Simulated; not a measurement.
# O8Cl4Cd4Bi4, PBE: a self-consistent calculation at fixed positions

Program: an electronic-structure code (development build), plane waves with its own PAW datasets. The cell is a slab in vacuum. It was generated, and needn't be a real material.

## Input

Lengths are in Å, energies in eV and positions fractional. Keys for the starting density, mixing and convergence are left out.

```yaml
crystal:
  lattice:
    - [8.929735, 0.0, 0.0]
    - [0.804545, 7.186863, 0.0]
    - [0.0, 0.0, 16.999799]
  atoms:
    - { symbol: O, position: [0.739581, 0.311316, 0.12726] }
    - { symbol: O, position: [0.530533, 0.080727, 0.282804] }
    - { symbol: O, position: [0.018284, 0.345747, 0.045105] }
    - { symbol: O, position: [0.877815, 0.096518, 0.244539] }
    - { symbol: O, position: [0.322993, 0.568789, 0.052074] }
    - { symbol: O, position: [0.142955, 0.215179, 0.215394] }
    - { symbol: O, position: [0.44496, 0.238567, 0.155246] }
    - { symbol: O, position: [0.22379, 0.982021, 0.310279] }
    - { symbol: Cl, position: [0.718349, 0.87695, 0.107069] }
    - { symbol: Cl, position: [0.505992, 0.62296, 0.289486] }
    - { symbol: Cl, position: [0.073747, 0.841092, 0.075408] }
    - { symbol: Cl, position: [0.887983, 0.59274, 0.235282] }
    - { symbol: Cd, position: [0.867989, 0.577509, 0.055909] }
    - { symbol: Cd, position: [0.618619, 0.305858, 0.25235] }
    - { symbol: Cd, position: [0.983427, 0.187566, 0.129425] }
    - { symbol: Cd, position: [0.754921, 0.875428, 0.296385] }
    - { symbol: Bi, position: [0.53886, 0.2778, 0.011199] }
    - { symbol: Bi, position: [0.348281, 0.982911, 0.205035] }
    - { symbol: Bi, position: [0.272789, 0.464392, 0.14189] }
    - { symbol: Bi, position: [0.063988, 0.160614, 0.312448] }
kpoints:
  mp_grid: { grid: [2, 3, 1], shift: [0.0, 0.0, 0.0] }
magnetization:
  spin_polarized: false
scf:
  occupations: { method: fermi_dirac }
  lower_state_search: "off"
hamiltonian:
  pseudopotentials: { kind: paw }
  xc: pbe
basis:
  ecutwfc: 420
```

## Result

- Free energy: -91450.7722 eV per cell, -4572.5386 eV per atom (its zero depends on the PAW datasets)
- Energy extrapolated to zero smearing: -91450.6754 eV per cell
- Valence electrons: 216
- k-points at the start of the run: 4
- Spin: not polarised

Electrons near each atom are the smooth valence density's integral over a sphere (radii in Å: O 0.95, Cl 1.28, Cd 1.40, Bi 1.40). The spheres may overlap, only waves up to 11 Å⁻¹ are summed, and the values aren't ionic charges.

| Atom | Electrons |
|---|---|
| O 1 | 5.40 |
| O 2 | 5.61 |
| O 3 | 5.62 |
| O 4 | 5.60 |
| O 5 | 5.69 |
| O 6 | 5.87 |
| O 7 | 5.60 |
| O 8 | 5.84 |
| Cl 9 | 6.13 |
| Cl 10 | 6.19 |
| Cl 11 | 6.17 |
| Cl 12 | 6.19 |
| Cd 13 | 18.66 |
| Cd 14 | 18.83 |
| Cd 15 | 19.15 |
| Cd 16 | 18.56 |
| Bi 17 | 12.44 |
| Bi 18 | 12.72 |
| Bi 19 | 13.28 |
| Bi 20 | 13.69 |

Long-wave Fourier components of the smooth valence density, as its integral over the cell times exp(-iG·r), in electrons:

| h k l | d, Å | Re | Im |
|---|---|---|---|
| 0 0 1 | 17.000 | 75.7 | -156 |
| 1 0 0 | 8.874 | 11.4 | 21.4 |
| 0 0 2 | 8.500 | -51.9 | -57.1 |
| 1 0 1 | 7.867 | 26.1 | -1.84 |
| 1 0 -1 | 7.867 | -2.71 | 9.33 |
| 0 1 0 | 7.187 | 7.12 | -44.8 |
| 0 1 1 | 6.620 | -60.9 | -40.8 |
| 0 1 -1 | 6.620 | 5.25 | 1.93 |
| 1 0 2 | 6.138 | 6.48 | -21.6 |
| 1 0 -2 | 6.138 | 19.4 | 11.8 |
| 1 1 0 | 5.916 | -3.05 | -1.41 |
| 0 0 3 | 5.667 | 15.2 | 8.65 |
| 1 1 1 | 5.588 | -9.76 | 8.20 |
| 1 1 -1 | 5.588 | 4.57 | 6.89 |

This state isn't known to be the ground state.
